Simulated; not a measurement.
# PdRb2Cl6, a composed functional: a self-consistent calculation at fixed positions

Program: an electronic-structure code (development build), plane waves with its own PAW datasets. The cell is strained, with displaced atoms. It was generated, and needn't be a real material.

## Input

Lengths are in Å, energies in eV and positions fractional. Keys for the starting density, mixing and convergence are left out.

```yaml
crystal:
  lattice:
    - [-0.000162, 4.981548, 4.961867]
    - [4.9858, -0.024337, 4.986042]
    - [4.964956, 4.98488, -0.003493]
  atoms:
    - { symbol: Pd, position: [0.048107, 0.992229, 0.996332] }
    - { symbol: Rb, position: [0.252771, 0.259903, 0.25539] }
    - { symbol: Rb, position: [0.758392, 0.727982, 0.74524] }
    - { symbol: Cl, position: [0.74606, 0.239926, 0.260363] }
    - { symbol: Cl, position: [0.214459, 0.777329, 0.264961] }
    - { symbol: Cl, position: [0.208599, 0.761166, 0.779143] }
    - { symbol: Cl, position: [0.760341, 0.198035, 0.771602] }
    - { symbol: Cl, position: [0.200074, 0.22284, 0.803249] }
    - { symbol: Cl, position: [0.737554, 0.790415, 0.231779] }
kpoints:
  mp_grid: { grid: [3, 3, 3], shift: [0.0, 0.0, 0.0] }
magnetization:
  spin_polarized: false
scf:
  occupations: { method: tetrahedron }
  lower_state_search: "off"
hamiltonian:
  pseudopotentials: { kind: paw }
  xc: { exchange: slater, correlation: none }
basis:
  ecutwfc: 420
```

## Result

- Free energy: -18938.0248 eV per cell, -2104.2250 eV per atom (its zero depends on the PAW datasets)
- Valence electrons: 78
- k-points at the start of the run: 14
- Spin: not polarised

Electrons near each atom are the smooth valence density's integral over a sphere (radii in Å: Pd 1.40, Rb 1.40, Cl 1.28). The spheres may overlap, only waves up to 11 Å⁻¹ are summed, and the values aren't ionic charges.

| Atom | Electrons |
|---|---|
| Pd 1 | 17.84 |
| Rb 2 | 7.41 |
| Rb 3 | 7.41 |
| Cl 4 | 6.04 |
| Cl 5 | 6.19 |
| Cl 6 | 6.14 |
| Cl 7 | 6.04 |
| Cl 8 | 6.62 |
| Cl 9 | 6.07 |

Long-wave Fourier components of the smooth valence density, as the integral over the cell of the density times exp(-iG·r), in electrons:

| h k l | d, Å | Re | Im |
|---|---|---|---|
| 0 1 0 | 5.780 | 20.3 | 0.82 |
| 0 0 1 | 5.747 | 18.6 | -0.14 |
| 1 0 0 | 5.742 | 19.4 | -3.81 |
| 1 1 1 | 5.742 | 17.1 | -3.39 |
| 1 0 1 | 4.995 | 12.3 | -2.16 |
| 1 1 0 | 4.976 | 12.8 | -2.21 |
| 0 1 1 | 4.975 | 12.7 | -0.03 |
| 0 1 -1 | 3.535 | 15.3 | -0.37 |
| 1 -1 0 | 3.533 | 13.9 | -4.41 |
| 1 2 1 | 3.526 | 13.6 | -1.14 |
| 1 1 2 | 3.518 | 13.8 | -1.67 |
| 2 1 1 | 3.515 | 12.6 | -8.54 |
| 1 0 -1 | 3.511 | 14.5 | -7.41 |
| 1 -1 1 | 3.019 | 11.8 | -3.09 |

This state isn't known to be the ground state.
